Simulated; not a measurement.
# As3Sc3Cu2S2Fe2O2, BLYP: a self-consistent calculation at fixed positions

Program: an electronic-structure code (development build), plane waves with its own PAW datasets. The cell is a stack of two films. It was generated, and needn't be a real material.

## Input

Lengths are in Å, energies in eV and positions fractional. Keys for the starting density, mixing and convergence are left out.

```yaml
crystal:
  lattice:
    - [3.694837, 0.002127, 0.003354]
    - [-0.002127, -3.700754, 0.004627]
    - [0.015452, -0.021315, 17.114333]
  atoms:
    - { symbol: As, position: [0.58331, 0.292706, 0.078532] }
    - { symbol: As, position: [0.067918, 0.791334, 0.235607] }
    - { symbol: As, position: [0.579826, 0.288883, 0.391393] }
    - { symbol: Sc, position: [0.081708, 0.791051, 0.077015] }
    - { symbol: Sc, position: [0.576496, 0.29468, 0.234006] }
    - { symbol: Sc, position: [0.082102, 0.789958, 0.389249] }
    - { symbol: Cu, position: [0.745297, 0.101843, 0.622932] }
    - { symbol: Cu, position: [0.244161, 0.604518, 0.622344] }
    - { symbol: S, position: [0.745285, 0.606556, 0.549232] }
    - { symbol: S, position: [0.246128, 0.120223, 0.702291] }
    - { symbol: Fe, position: [0.247253, 0.601389, 0.866861] }
    - { symbol: Fe, position: [0.75894, 0.104267, 0.864393] }
    - { symbol: O, position: [0.740482, 0.604927, 0.830621] }
    - { symbol: O, position: [0.2275, 0.106134, 0.902137] }
kpoints:
  mp_grid: { grid: [5, 5, 1], shift: [0.0, 0.0, 0.5] }
magnetization:
  spin_polarized: false
scf:
  occupations: { method: fermi_dirac }
  lower_state_search: "off"
hamiltonian:
  pseudopotentials: { kind: paw }
  xc: blyp
basis:
  ecutwfc: 420
```

## Result

- Free energy: -46226.2927 eV per cell, -3301.8781 eV per atom (its zero depends on the PAW datasets)
- Energy extrapolated to zero smearing: -46226.0919 eV per cell
- Valence electrons: 172
- k-points at the start of the run: 13
- Spin: not polarised

Electrons near each atom are the smooth valence density's integral over a sphere (radii in Å: As 1.40, Sc 1.40, Cu 1.40, S 1.32, Fe 1.40, O 0.95). The spheres may overlap, only waves up to 11 Å⁻¹ are summed, and the values aren't ionic charges.

| Atom | Electrons |
|---|---|
| As 1 | 14.40 |
| As 2 | 14.51 |
| As 3 | 14.38 |
| Sc 4 | 9.67 |
| Sc 5 | 9.78 |
| Sc 6 | 9.70 |
| Cu 7 | 19.09 |
| Cu 8 | 19.10 |
| S 9 | 5.55 |
| S 10 | 5.41 |
| Fe 11 | 16.25 |
| Fe 12 | 16.31 |
| O 13 | 5.71 |
| O 14 | 5.70 |

Long-wave Fourier components of the smooth valence density, as its integral over the cell times exp(-iG·r), in electrons:

| h k l | d, Å | Re | Im |
|---|---|---|---|
| 0 0 1 | 17.114 | -0.36 | 12.1 |
| 0 0 2 | 8.557 | -9.35 | -3.13 |
| 0 0 3 | 5.705 | 0.59 | 27.4 |
| 0 0 4 | 4.279 | -69.7 | -13.2 |
| 0 1 0 | 3.701 | -1.43 | -4.23 |
| 1 0 0 | 3.695 | -1.89 | 2.73 |
| 0 1 1 | 3.619 | 2.98 | -1.83 |
| 0 1 -1 | 3.615 | 2.16 | -3.36 |
| 1 0 1 | 3.613 | 2.49 | -2.64 |
| 1 0 -1 | 3.610 | -0.35 | -4.72 |
| 0 0 5 | 3.423 | 18.0 | -63.6 |
| 0 1 2 | 3.400 | -1.12 | -5.67 |
| 1 0 2 | 3.394 | -6.05 | 3.57 |
| 0 1 -2 | 3.394 | -4.38 | -5.87 |

This state isn't known to be the ground state.
